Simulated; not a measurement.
# Co2FeP6N6, r2SCAN: a self-consistent calculation at fixed positions

Program: an electronic-structure code (development build), plane waves with its own PAW datasets. The cell is a known structure type with other elements put in, at an estimated volume. It was generated, and needn't be a real material.

## Input

Lengths are in Å, energies in eV and positions fractional. Keys for the starting density, mixing and convergence are left out.

```yaml
crystal:
  lattice:
    - [0.0, 5.722278, 5.722278]
    - [5.722278, 0.0, 5.722278]
    - [5.722278, 5.722278, 0.0]
  atoms:
    - { symbol: Co, position: [0.5, 0.5, 0.5] }
    - { symbol: Co, position: [0.25, 0.25, 0.25] }
    - { symbol: Fe, position: [0.0, 0.0, 0.0] }
    - { symbol: P, position: [0.81, 0.19, 0.19] }
    - { symbol: P, position: [0.81, 0.19, 0.81] }
    - { symbol: P, position: [0.19, 0.81, 0.81] }
    - { symbol: P, position: [0.19, 0.81, 0.19] }
    - { symbol: P, position: [0.81, 0.81, 0.19] }
    - { symbol: P, position: [0.19, 0.19, 0.81] }
    - { symbol: "N", position: [0.69, 0.31, 0.31] }
    - { symbol: "N", position: [0.69, 0.31, 0.69] }
    - { symbol: "N", position: [0.31, 0.69, 0.69] }
    - { symbol: "N", position: [0.31, 0.69, 0.31] }
    - { symbol: "N", position: [0.69, 0.69, 0.31] }
    - { symbol: "N", position: [0.31, 0.31, 0.69] }
kpoints:
  mp_grid: { grid: [3, 3, 3], shift: [0.0, 0.0, 0.0] }
magnetization:
  spin_polarized: false
scf:
  occupations: { method: fermi_dirac }
  lower_state_search: "off"
hamiltonian:
  pseudopotentials: { kind: paw }
  xc: r2scan
basis:
  ecutwfc: 500
```

## Result

- Free energy: -21590.7946 eV per cell, -1439.3863 eV per atom (its zero depends on the PAW datasets)
- Energy extrapolated to zero smearing: -21590.4582 eV per cell
- Valence electrons: 110
- k-points at the start of the run: 4
- Spin: not polarised

Electrons near each atom are the smooth valence density's integral over a sphere (radii in Å: Co 1.39, Fe 1.40, P 1.39, N 1.02). The spheres may overlap, only waves up to 11 Å⁻¹ are summed, and the values aren't ionic charges.

| Atom | Electrons |
|---|---|
| Co 1 | 16.29 |
| Co 2 | 15.80 |
| Fe 3 | 17.01 |
| P 4 | 6.10 |
| P 5 | 6.10 |
| P 6 | 6.10 |
| P 7 | 6.10 |
| P 8 | 6.10 |
| P 9 | 6.10 |
| N 10 | 5.16 |
| N 11 | 5.16 |
| N 12 | 5.16 |
| N 13 | 5.16 |
| N 14 | 5.16 |
| N 15 | 5.16 |

Long-wave Fourier components of the smooth valence density, as its integral over the cell times exp(-iG·r), in electrons:

| h k l | d, Å | Re | Im |
|---|---|---|---|
| 0 0 1 | 6.607 | -2.68 | -15.9 |
| 0 1 0 | 6.607 | -2.68 | -15.9 |
| 1 0 0 | 6.607 | -2.68 | -15.9 |
| 1 1 1 | 6.607 | -2.68 | 15.9 |
| 0 1 1 | 5.722 | 35.2 | 0.00 |
| 1 0 1 | 5.722 | 35.2 | 0.00 |
| 1 1 0 | 5.722 | 35.2 | 0.00 |
| 0 1 -1 | 4.046 | 35.2 | 0.00 |
| 1 0 -1 | 4.046 | 35.2 | 0.00 |
| 1 1 2 | 4.046 | 35.2 | 0.00 |
| 1 2 1 | 4.046 | 35.2 | 0.00 |
| 1 -1 0 | 4.046 | 35.2 | 0.00 |
| 2 1 1 | 4.046 | 35.2 | 0.00 |
| 0 1 2 | 3.451 | -0.07 | 13.4 |

This state isn't known to be the ground state.
